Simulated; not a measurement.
# Br6K2Ir, r2SCAN: a self-consistent calculation at fixed positions

Program: an electronic-structure code (development build), plane waves with its own PAW datasets. The cell is a known structure type with other elements put in, then strained and with its atoms displaced. It was generated, and needn't be a real material.

## Input

Lengths are in Å, energies in eV and positions fractional. Keys for the starting density, mixing and convergence are left out.

```yaml
crystal:
  lattice:
    - [7.139188, -0.005837, -0.009833]
    - [-3.574649, 6.184862, 0.008727]
    - [-0.0079, 0.003535, 5.739773]
  atoms:
    - { symbol: Br, position: [0.175796, 0.86449, 0.245243] }
    - { symbol: Br, position: [0.153639, 0.318244, 0.203428] }
    - { symbol: Br, position: [0.685945, 0.879163, 0.178786] }
    - { symbol: Br, position: [0.864118, 0.201608, 0.792739] }
    - { symbol: Br, position: [0.279949, 0.12489, 0.746936] }
    - { symbol: Br, position: [0.867922, 0.693046, 0.787079] }
    - { symbol: K, position: [0.350309, 0.657159, 0.737067] }
    - { symbol: K, position: [0.676654, 0.356964, 0.290097] }
    - { symbol: Ir, position: [0.041073, 0.044861, 0.991117] }
kpoints:
  mp_grid: { grid: [3, 3, 3], shift: [0.5, 0.0, 0.5] }
magnetization:
  spin_polarized: false
scf:
  occupations: { method: fermi_dirac }
  lower_state_search: "off"
hamiltonian:
  pseudopotentials: { kind: paw }
  xc: r2scan
basis:
  ecutwfc: 500
```

## Result

- Free energy: -31796.3009 eV per cell, -3532.9223 eV per atom (its zero depends on the PAW datasets)
- Energy extrapolated to zero smearing: -31796.2253 eV per cell
- Valence electrons: 77
- k-points at the start of the run: 14
- Spin: not polarised

Electrons near each atom are the smooth valence density's integral over a sphere (radii in Å: Br 1.40, K 1.40, Ir 1.40). The spheres may overlap, only waves up to 11 Å⁻¹ are summed, and the values aren't ionic charges.

| Atom | Electrons |
|---|---|
| Br 1 | 6.19 |
| Br 2 | 6.63 |
| Br 3 | 6.22 |
| Br 4 | 6.27 |
| Br 5 | 6.69 |
| Br 6 | 6.21 |
| K 7 | 7.80 |
| K 8 | 7.79 |
| Ir 9 | 16.94 |

Long-wave Fourier components of the smooth valence density, as its integral over the cell times exp(-iG·r), in electrons:

| h k l | d, Å | Re | Im |
|---|---|---|---|
| 1 -1 0 | 6.187 | 14.5 | 0.63 |
| 0 1 0 | 6.182 | 14.6 | -4.66 |
| 1 0 0 | 6.178 | 16.7 | -4.59 |
| 0 0 1 | 5.740 | 18.8 | 1.42 |
| 1 -1 -1 | 4.214 | 18.8 | 2.79 |
| 0 1 1 | 4.209 | 9.67 | -2.76 |
| 1 0 -1 | 4.209 | 9.68 | -3.73 |
| 0 1 -1 | 4.204 | 18.6 | -2.26 |
| 1 -1 1 | 4.202 | 9.96 | 5.61 |
| 1 0 1 | 4.201 | 19.5 | -0.08 |
| 1 -2 0 | 3.572 | 14.3 | 2.27 |
| 2 -1 0 | 3.570 | 14.9 | -6.17 |
| 1 1 0 | 3.567 | 14.2 | -9.66 |
| 2 -2 0 | 3.093 | -7.13 | -0.15 |

This state isn't known to be the ground state.
